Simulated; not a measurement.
# Ag8Ge8Ca4, r2SCAN: a self-consistent calculation at fixed positions

Program: an electronic-structure code (development build), plane waves with its own PAW datasets. The cell is a crystal's, with a point defect. It was generated, and needn't be a real material.

## Input

Lengths are in Å, energies in eV and positions fractional. Keys for the starting density, mixing and convergence are left out.

```yaml
crystal:
  lattice:
    - [-0.002741, 8.809381, -0.058431]
    - [8.897571, -0.002741, -0.063756]
    - [2.263942, 2.238533, -5.6208]
  atoms:
    - { symbol: Ag, position: [0.371829, 0.129024, 0.535529] }
    - { symbol: Ag, position: [0.335861, 0.608258, 0.564249] }
    - { symbol: Ge, position: [0.874098, 0.1188, 0.519686] }
    - { symbol: Ag, position: [0.866601, 0.590123, 0.514861] }
    - { symbol: Ag, position: [0.101991, 0.371, 0.5019] }
    - { symbol: Ag, position: [0.151627, 0.896086, 0.486996] }
    - { symbol: Ag, position: [0.609174, 0.396677, 0.47075] }
    - { symbol: Ag, position: [0.603534, 0.872198, 0.502076] }
    - { symbol: Ge, position: [0.165365, 0.189511, 0.257831] }
    - { symbol: Ge, position: [0.179351, 0.697729, 0.186411] }
    - { symbol: Ge, position: [0.718571, 0.234378, 0.160923] }
    - { symbol: Ge, position: [0.663045, 0.6892, 0.252905] }
    - { symbol: Ag, position: [0.312456, 0.329227, 0.763992] }
    - { symbol: Ge, position: [0.331134, 0.822178, 0.751945] }
    - { symbol: Ge, position: [0.833703, 0.306641, 0.783077] }
    - { symbol: Ge, position: [0.79591, 0.804127, 0.783392] }
    - { symbol: Ca, position: [0.010681, 0.994842, 0.013307] }
    - { symbol: Ca, position: [0.988865, 0.531292, 0.026088] }
    - { symbol: Ca, position: [0.504288, 0.976242, 0.026419] }
    - { symbol: Ca, position: [0.479943, 0.483004, 0.026084] }
kpoints:
  mp_grid: { grid: [3, 3, 3], shift: [0.5, 0.0, 0.0] }
magnetization:
  spin_polarized: false
scf:
  occupations: { method: fermi_dirac }
  lower_state_search: "off"
hamiltonian:
  pseudopotentials: { kind: paw }
  xc: r2scan
basis:
  ecutwfc: 500
```

## Result

- Free energy: -102543.1075 eV per cell, -5127.1554 eV per atom (its zero depends on the PAW datasets)
- Energy extrapolated to zero smearing: -102542.9914 eV per cell
- Valence electrons: 304
- k-points at the start of the run: 14
- Spin: not polarised

Electrons near each atom are the smooth valence density's integral over a sphere (radii in Å: Ag 1.40, Ge 1.40, Ca 1.40). The spheres may overlap, only waves up to 11 Å⁻¹ are summed, and the values aren't ionic charges.

| Atom | Electrons |
|---|---|
| Ag 1 | 18.11 |
| Ag 2 | 18.26 |
| Ge 3 | 12.83 |
| Ag 4 | 18.12 |
| Ag 5 | 18.23 |
| Ag 6 | 18.14 |
| Ag 7 | 18.16 |
| Ag 8 | 18.18 |
| Ge 9 | 13.05 |
| Ge 10 | 12.96 |
| Ge 11 | 13.13 |
| Ge 12 | 13.03 |
| Ag 13 | 18.34 |
| Ge 14 | 13.24 |
| Ge 15 | 13.39 |
| Ge 16 | 12.86 |
| Ca 17 | 8.31 |
| Ca 18 | 8.37 |
| Ca 19 | 8.32 |
| Ca 20 | 8.30 |

Long-wave Fourier components of the smooth valence density, as its integral over the cell times exp(-iG·r), in electrons:

| h k l | d, Å | Re | Im |
|---|---|---|---|
| 0 1 0 | 8.226 | -12.8 | -3.04 |
| 1 0 0 | 8.159 | -3.70 | -12.7 |
| 1 -1 0 | 6.262 | 0.07 | 0.95 |
| 0 1 1 | 5.754 | 5.96 | 0.05 |
| 1 0 1 | 5.727 | 15.5 | 4.60 |
| 0 0 1 | 5.590 | -78.0 | 11.2 |
| 1 1 1 | 5.506 | 3.91 | 7.09 |
| 1 1 0 | 5.415 | -5.11 | -14.1 |
| 1 -1 -1 | 4.171 | 4.79 | 2.04 |
| 1 -1 1 | 4.168 | -15.8 | 3.02 |
| 0 2 1 | 4.154 | -47.1 | -5.07 |
| 2 0 1 | 4.116 | -64.7 | -6.86 |
| 0 2 0 | 4.113 | -25.8 | 17.2 |
| 2 0 0 | 4.079 | -35.7 | 1.11 |

This state isn't known to be the ground state.
